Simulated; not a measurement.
# Pt3Se8, LDA with spin-orbit coupling: a self-consistent calculation at fixed positions

Program: an electronic-structure code (development build), plane waves with its own PAW datasets. The cell is a known structure type with other elements put in, then strained and with its atoms displaced. It was generated, and needn't be a real material.

## Input

Lengths are in Å, energies in eV and positions fractional. Keys for the starting density, mixing and convergence are left out.

```yaml
crystal:
  lattice:
    - [5.969674, -0.00679, -0.066698]
    - [-0.082842, 6.122915, -0.014617]
    - [-0.142652, -0.094395, 5.892233]
  atoms:
    - { symbol: Pt, position: [0.986054, 0.482937, 0.477611] }
    - { symbol: Pt, position: [0.476398, 0.979704, 0.505433] }
    - { symbol: Pt, position: [0.507755, 0.519135, 0.000131] }
    - { symbol: Se, position: [0.377049, 0.412651, 0.385968] }
    - { symbol: Se, position: [0.581461, 0.615569, 0.613655] }
    - { symbol: Se, position: [0.861572, 0.131438, 0.617371] }
    - { symbol: Se, position: [0.631031, 0.826019, 0.131321] }
    - { symbol: Se, position: [0.136142, 0.613303, 0.910421] }
    - { symbol: Se, position: [0.077918, 0.898135, 0.38544] }
    - { symbol: Se, position: [0.405419, 0.114524, 0.903635] }
    - { symbol: Se, position: [0.917002, 0.405734, 0.138487] }
kpoints:
  mp_grid: { grid: [3, 3, 3], shift: [0.5, 0.0, 0.0] }
magnetization:
  noncollinear: true
  spin_orbit: true
scf:
  occupations: { method: fermi_dirac }
hamiltonian:
  pseudopotentials: { kind: paw_fr }
  xc: lda
basis:
  ecutwfc: 420
```

## Result

- Free energy: -79900.7160 eV per cell, -7263.7015 eV per atom (its zero depends on the PAW datasets)
- Energy extrapolated to zero smearing: -79900.6141 eV per cell
- Valence electrons: 182
- k-points at the start of the run: 14
- Spin: spinor wavefunctions, with every site's spin moment under 0.01 μB

Electrons near each atom are the smooth valence density's integral over a sphere (radii in Å: Pt 1.40, Se 1.40). The spheres may overlap, only waves up to 11 Å⁻¹ are summed, and the values aren't ionic charges.

| Atom | Electrons |
|---|---|
| Pt 1 | 17.51 |
| Pt 2 | 17.12 |
| Pt 3 | 17.59 |
| Se 4 | 15.39 |
| Se 5 | 15.52 |
| Se 6 | 15.12 |
| Se 7 | 15.45 |
| Se 8 | 15.22 |
| Se 9 | 15.06 |
| Se 10 | 14.99 |
| Se 11 | 15.72 |

Long-wave Fourier components of the smooth valence density, as its integral over the cell times exp(-iG·r), in electrons:

| h k l | d, Å | Re | Im |
|---|---|---|---|
| 0 1 0 | 6.122 | -22.6 | 6.88 |
| 1 0 0 | 5.966 | -16.0 | -0.18 |
| 0 0 1 | 5.890 | -15.5 | -7.12 |
| 1 -1 0 | 4.306 | -9.34 | 10.1 |
| 0 1 -1 | 4.284 | -20.0 | -2.09 |
| 1 0 -1 | 4.268 | -14.1 | 6.43 |
| 1 1 0 | 4.240 | -11.1 | -6.44 |
| 0 1 1 | 4.205 | -10.9 | 10.9 |
| 1 0 1 | 4.119 | -12.3 | -11.9 |
| 1 1 -1 | 3.505 | -5.40 | -3.85 |
| 1 -1 -1 | 3.497 | -0.29 | 1.43 |
| 1 -1 1 | 3.455 | -1.16 | -8.37 |
| 1 1 1 | 3.381 | -9.78 | 11.5 |
| 0 2 0 | 3.061 | 41.5 | -1.69 |

This state isn't known to be the ground state.
